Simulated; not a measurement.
# Mo4Cd8, r2SCAN with spin-orbit coupling: a self-consistent calculation at fixed positions

Program: an electronic-structure code (development build), plane waves with its own PAW datasets. The cell is a known structure type with other elements put in, at an estimated volume. It was generated, and needn't be a real material.

## Input

Lengths are in Å, energies in eV and positions fractional. Keys for the starting density, mixing and convergence are left out.

```yaml
crystal:
  lattice:
    - [5.464216, 0.0, 0.0]
    - [-2.732108, 4.732151, 0.0]
    - [0.0, 0.0, 9.080796]
  atoms:
    - { symbol: Mo, position: [0.33333, 0.66667, 0.56934] }
    - { symbol: Mo, position: [0.66666, 0.33333, 0.06934] }
    - { symbol: Mo, position: [0.33333, 0.66667, 0.93066] }
    - { symbol: Mo, position: [0.66667, 0.33334, 0.43066] }
    - { symbol: Cd, position: [0.0, 0.0, 0.5] }
    - { symbol: Cd, position: [0.0, 0.0, 0.0] }
    - { symbol: Cd, position: [0.17084, 0.34169, 0.25] }
    - { symbol: Cd, position: [0.82915, 0.17084, 0.75] }
    - { symbol: Cd, position: [0.65831, 0.82915, 0.25] }
    - { symbol: Cd, position: [0.82916, 0.65831, 0.75] }
    - { symbol: Cd, position: [0.17085, 0.82916, 0.25] }
    - { symbol: Cd, position: [0.34169, 0.17085, 0.75] }
kpoints:
  mp_grid: { grid: [4, 4, 2], shift: [0.0, 0.0, 0.5] }
magnetization:
  noncollinear: true
  spin_orbit: true
scf:
  occupations: { method: gaussian, width: 0.0507 }
hamiltonian:
  pseudopotentials: { kind: paw_fr }
  xc: r2scan
basis:
  ecutwfc: 500
```

## Result

- Free energy: -85920.0471 eV per cell, -7160.0039 eV per atom (its zero depends on the PAW datasets)
- Energy extrapolated to zero smearing: -85920.0405 eV per cell
- Valence electrons: 216
- k-points at the start of the run: 4
- Spin: spinor wavefunctions, with every site's spin moment under 0.01 μB

Electrons near each atom are the smooth valence density's integral over a sphere (radii in Å: Mo 1.40, Cd 1.40). The spheres may overlap, only waves up to 11 Å⁻¹ are summed, and the values aren't ionic charges.

| Atom | Electrons |
|---|---|
| Mo 1 | 12.13 |
| Mo 2 | 12.13 |
| Mo 3 | 12.13 |
| Mo 4 | 12.13 |
| Cd 5 | 18.93 |
| Cd 6 | 18.93 |
| Cd 7 | 18.98 |
| Cd 8 | 18.98 |
| Cd 9 | 18.98 |
| Cd 10 | 18.98 |
| Cd 11 | 18.98 |
| Cd 12 | 18.98 |

Long-wave Fourier components of the smooth valence density, as its integral over the cell times exp(-iG·r), in electrons:

| h k l | d, Å | Re | Im |
|---|---|---|---|
| 1 0 0 | 4.732 | 25.7 | 0.00 |
| 0 1 0 | 4.732 | 25.7 | 0.00 |
| 1 -1 0 | 4.732 | 25.7 | 0.00 |
| 0 0 2 | 4.540 | -39.0 | 0.00 |
| 1 0 1 | 4.197 | -14.8 | 0.00 |
| 1 0 -1 | 4.197 | 14.8 | 0.00 |
| 0 1 1 | 4.197 | 14.8 | 0.00 |
| 0 1 -1 | 4.197 | -14.8 | 0.00 |
| 1 -1 1 | 4.197 | 14.8 | 0.00 |
| 1 -1 -1 | 4.197 | -14.8 | 0.00 |
| 0 1 2 | 3.276 | 6.12 | 0.00 |
| 0 1 -2 | 3.276 | 6.12 | 0.00 |
| 1 0 2 | 3.276 | 6.12 | 0.00 |
| 1 0 -2 | 3.276 | 6.12 | 0.00 |

A later search on this cell and these settings reached a state 131 meV per atom lower, so the state above isn't the ground state.
